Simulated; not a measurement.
# Cr4Si4U2, PBE: a self-consistent calculation at fixed positions

Program: an electronic-structure code (development build), plane waves with its own PAW datasets. The cell is a known structure type with other elements put in, at an estimated volume. It was generated, and needn't be a real material.

## Input

Lengths are in Å, energies in eV and positions fractional. Keys for the starting density, mixing and convergence are left out.

```yaml
crystal:
  lattice:
    - [0.0, 4.06599599, 0.0]
    - [4.06599599, 0.0, 0.0]
    - [4.065997, 4.065997, -9.75349537]
  atoms:
    - { symbol: Cr, position: [0.75, 0.25, 0.25] }
    - { symbol: Cr, position: [0.75, 0.25, 0.75] }
    - { symbol: Cr, position: [0.25, 0.75, 0.25] }
    - { symbol: Cr, position: [0.25, 0.75, 0.75] }
    - { symbol: Si, position: [0.372, 0.372, 0.128] }
    - { symbol: Si, position: [0.372, 0.372, 0.628] }
    - { symbol: Si, position: [0.628, 0.628, 0.372] }
    - { symbol: Si, position: [0.628, 0.628, 0.872] }
    - { symbol: U, position: [0.0, 0.0, 0.0] }
    - { symbol: U, position: [0.0, 0.0, 0.5] }
kpoints:
  mp_grid: { grid: [5, 5, 2], shift: [0.0, 0.0, 0.5] }
magnetization:
  spin_polarized: true
scf:
  occupations: { method: methfessel_paxton, width: 0.1396 }
hamiltonian:
  pseudopotentials: { kind: paw }
  xc: pbe
basis:
  ecutwfc: 420
```

## Result

- Free energy: -44237.1610 eV per cell, -4423.7161 eV per atom (its zero depends on the PAW datasets)
- Energy extrapolated to zero smearing: -44237.1629 eV per cell
- Valence electrons: 100
- k-points at the start of the run: 15
- Spin: collinear
- Total spin moment of the cell: about 8.5 μB

Electrons near each atom are the smooth valence density's integral over a sphere (radii in Å: Cr 1.40, Si 1.40, U 1.40). The spheres may overlap, only waves up to 11 Å⁻¹ are summed, and the values aren't ionic charges. The spin moments are the program's own, from other spheres that don't overlap.

| Atom | Electrons | Spin moment, μB |
|---|---|---|
| Cr 1 | 13.77 | 1.01 |
| Cr 2 | 13.77 | 1.01 |
| Cr 3 | 13.77 | 1.01 |
| Cr 4 | 13.77 | 1.01 |
| Si 5 | 3.89 | -0.04 |
| Si 6 | 3.89 | -0.04 |
| Si 7 | 3.89 | -0.04 |
| Si 8 | 3.89 | -0.04 |
| U 9 | 10.81 | 1.72 |
| U 10 | 10.81 | 1.72 |

Long-wave Fourier components of the smooth valence density, as the integral over the cell of the density times exp(-iG·r), in electrons:

| h k l | d, Å | Re | Im |
|---|---|---|---|
| 0 0 2 | 4.877 | -28.9 | 0.00 |
| 0 1 2 | 3.753 | 9.87 | 0.00 |
| 1 0 0 | 3.753 | 9.87 | 0.00 |
| 1 0 2 | 3.753 | 9.87 | 0.00 |
| 0 1 0 | 3.753 | 9.87 | 0.00 |
| 1 -1 0 | 2.875 | -22.7 | 0.00 |
| 1 1 2 | 2.875 | -22.7 | 0.00 |
| 0 1 4 | 2.539 | 9.69 | 0.00 |
| 1 0 4 | 2.539 | 9.69 | 0.00 |
| 1 0 -2 | 2.539 | 9.69 | 0.00 |
| 0 1 -2 | 2.539 | 9.69 | 0.00 |
| 1 1 4 | 2.477 | 39.6 | 0.00 |
| 1 -1 -2 | 2.477 | 39.6 | 0.00 |
| 1 1 0 | 2.477 | 39.6 | 0.00 |

A later search on this cell and these settings reached a state 7.0 meV per atom lower, so the state above isn't the ground state. An open f shell has many self-consistent states, and a run often ends in a higher one.
